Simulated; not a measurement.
# GdHg, HSE06: a self-consistent calculation at fixed positions

Program: an electronic-structure code (development build), plane waves with its own PAW datasets. The cell matches entry 1523855 of the Crystallography Open Database, at 0.999 times its volume per atom.

## Input

Lengths are in Å, energies in eV and positions fractional. Keys for the starting density, mixing and convergence are left out.

```yaml
crystal:
  lattice:
    - [3.717124, 0.0, 0.0]
    - [0.0, 3.717124, 0.0]
    - [0.0, 0.0, 3.717124]
  atoms:
    - { symbol: Gd, position: [0.0, 0.0, 0.0] }
    - { symbol: Hg, position: [0.5, 0.5, 0.5] }
kpoints:
  mp_grid: { grid: [3, 3, 3], shift: [0, 0, 0] }
magnetization:
  spin_polarized: false
scf:
  occupations: { method: gaussian, width: 0.1274 }
hamiltonian:
  pseudopotentials: { kind: paw }
  xc: hse06
basis:
  ecutwfc: 420
```

## Result

The hybrid ran on the mesh above. Its free energy and density were then corrected to a 5×5×5 mesh, by adding the change that a PBE run showed between the two meshes.

- Free energy: -23143.1442 eV per cell, -11571.5721 eV per atom (its zero depends on the PAW datasets)
- Valence electrons: 38
- Spin: not polarised

Electrons near each atom are the smooth valence density's integral over a sphere (radii in Å: Gd 1.40, Hg 1.40). The spheres may overlap, only waves up to 11 Å⁻¹ are summed, and the values aren't ionic charges.

| Atom | Electrons |
|---|---|
| Gd 1 | 15.91 |
| Hg 2 | 18.71 |

Long-wave Fourier components of the smooth valence density, as its integral over the cell times exp(-iG·r), in electrons:

| h k l | d, Å | Re | Im |
|---|---|---|---|
| 0 0 1 | 3.717 | -2.22 | 0.00 |
| 0 1 0 | 3.717 | -2.22 | 0.00 |
| 1 0 0 | 3.717 | -2.22 | 0.00 |
| 0 1 1 | 2.628 | 20.4 | 0.00 |
| 0 1 -1 | 2.628 | 20.5 | 0.00 |
| 1 0 1 | 2.628 | 20.4 | 0.00 |
| 1 0 -1 | 2.628 | 20.5 | 0.00 |
| 1 1 0 | 2.628 | 20.4 | 0.00 |
| 1 -1 0 | 2.628 | 20.5 | 0.00 |
| 1 1 1 | 2.146 | -1.02 | 0.00 |
| 1 1 -1 | 2.146 | -1.06 | 0.00 |
| 1 -1 1 | 2.146 | -1.06 | 0.00 |
| 1 -1 -1 | 2.146 | -1.06 | 0.00 |
| 0 0 2 | 1.859 | 12.8 | 0.00 |

This state isn't known to be the ground state.
